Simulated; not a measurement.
# KSb, a composed functional: a self-consistent calculation at fixed positions

Program: an electronic-structure code (development build), plane waves with its own PAW datasets. The cell is a known structure type with other elements put in, then strained and with its atoms displaced. It was generated, and needn't be a real material.

## Input

Lengths are in Å, energies in eV and positions fractional. Keys for the starting density, mixing and convergence are left out.

```yaml
crystal:
  lattice:
    - [3.918297, 0.043313, 0.031521]
    - [0.043313, 3.983448, 0.078474]
    - [0.031521, 0.078474, 4.229258]
  atoms:
    - { symbol: K, position: [0.009736, 0.998762, 0.050011] }
    - { symbol: Sb, position: [0.571326, 0.507295, 0.484805] }
kpoints:
  mp_grid: { grid: [5, 5, 4], shift: [0.5, 0.0, 0.0] }
magnetization:
  spin_polarized: false
scf:
  occupations: { method: fermi_dirac }
  lower_state_search: "off"
hamiltonian:
  pseudopotentials: { kind: paw }
  xc:
    exchange: { pbe: { weight: 1.0, kappa: 0.884, mu: 0.2625 } }
    correlation: pbesol
basis:
  ecutwfc: 420
```

## Result

- Free energy: -8085.4294 eV per cell, -4042.7147 eV per atom (its zero depends on the PAW datasets)
- Energy extrapolated to zero smearing: -8085.4117 eV per cell
- Valence electrons: 24
- k-points at the start of the run: 51
- Spin: not polarised

Electrons near each atom are the smooth valence density's integral over a sphere (radii in Å: K 1.40, Sb 1.40). The spheres may overlap, only waves up to 11 Å⁻¹ are summed, and the values aren't ionic charges.

| Atom | Electrons |
|---|---|
| K 1 | 7.91 |
| Sb 2 | 12.99 |

Long-wave Fourier components of the smooth valence density, as its integral over the cell times exp(-iG·r), in electrons:

| h k l | d, Å | Re | Im |
|---|---|---|---|
| 0 0 1 | 4.226 | -5.01 | -3.05 |
| 0 1 0 | 3.981 | -4.63 | 0.55 |
| 1 0 0 | 3.917 | -3.57 | 4.29 |
| 0 1 1 | 2.954 | 13.4 | -1.06 |
| 1 0 1 | 2.895 | 12.6 | -4.74 |
| 1 0 -1 | 2.852 | 11.9 | -3.17 |
| 0 1 -1 | 2.844 | 12.9 | 0.32 |
| 1 1 0 | 2.823 | 12.2 | -4.25 |
| 1 -1 0 | 2.763 | 12.2 | -3.55 |
| 1 1 1 | 2.389 | -2.84 | 1.33 |
| 1 -1 -1 | 2.329 | -2.34 | 4.23 |
| 1 1 -1 | 2.308 | -2.01 | 4.77 |
| 1 -1 1 | 2.296 | -2.99 | 0.65 |
| 0 0 2 | 2.113 | 8.76 | -0.72 |

This state isn't known to be the ground state.
